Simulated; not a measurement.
# OH, a composed functional: a self-consistent calculation at fixed positions

Program: an electronic-structure code (development build), plane waves with its own PAW datasets. The system is an isolated atom, molecule or cluster in a periodic box.

## Input

Lengths are in Å, energies in eV and positions fractional. Keys for the starting density, mixing and convergence are left out.

```yaml
crystal:
  lattice:
    - [11.027271, 0.0, 0.0]
    - [0.0, 11.637719, 0.0]
    - [0.0, 0.0, 12.454846]
  atoms:
    - { symbol: O, position: [0.493849545, 0.496239226, 0.461420055], spin: 1.0 }
    - { symbol: H, position: [0.506150455, 0.503760774, 0.538579945] }
kpoints:
  mp_grid: { grid: [1, 1, 1], shift: [0.0, 0.0, 0.0] }
magnetization:
  spin_polarized: true
scf:
  occupations: { method: cold, width: 0.0372 }
hamiltonian:
  pseudopotentials: { kind: paw }
  xc: { exchange: { pbe: 0.9, rpbe: 0.1 }, correlation: pbe }
basis:
  ecutwfc: 420
```

## Result

- Free energy: -580.4344 eV per cell, -290.2172 eV per atom (its zero depends on the PAW datasets)
- Energy extrapolated to zero smearing: -580.4344 eV per cell
- Valence electrons: 7
- k-points at the start of the run: 1
- Spin: collinear
- Total spin moment of the cell: about 1.0 μB

Electrons near each atom are the smooth valence density's integral over a sphere (radii in Å: O 0.95, H 0.66). The spheres may overlap, only waves up to 11 Å⁻¹ are summed, and the values aren't ionic charges. The spin moments are the program's own, from other spheres that don't overlap.

| Atom | Electrons | Spin moment, μB |
|---|---|---|
| O 1 | 5.48 | 0.32 |
| H 2 | 1.04 | -0.01 |

Long-wave Fourier components of the smooth valence density, as its integral over the cell times exp(-iG·r), in electrons:

| h k l | d, Å | Re | Im |
|---|---|---|---|
| 0 0 1 | 12.455 | -6.64 | -1.33 |
| 0 1 0 | 11.638 | -6.83 | -0.13 |
| 1 0 0 | 11.027 | -6.77 | -0.21 |
| 0 1 1 | 8.503 | 6.45 | 1.42 |
| 0 1 -1 | 8.503 | 6.52 | -1.18 |
| 1 0 1 | 8.256 | 6.37 | 1.49 |
| 1 0 -1 | 8.256 | 6.48 | -1.08 |
| 1 1 0 | 8.005 | 6.59 | 0.33 |
| 1 -1 0 | 8.005 | 6.62 | 0.08 |
| 1 1 1 | 6.734 | -6.17 | -1.57 |
| 1 1 -1 | 6.734 | -6.35 | 0.94 |
| 1 -1 1 | 6.734 | -6.27 | -1.34 |
| 1 -1 -1 | 6.734 | -6.30 | 1.18 |
| 0 0 2 | 6.227 | 5.67 | 2.41 |

This state isn't known to be the ground state.
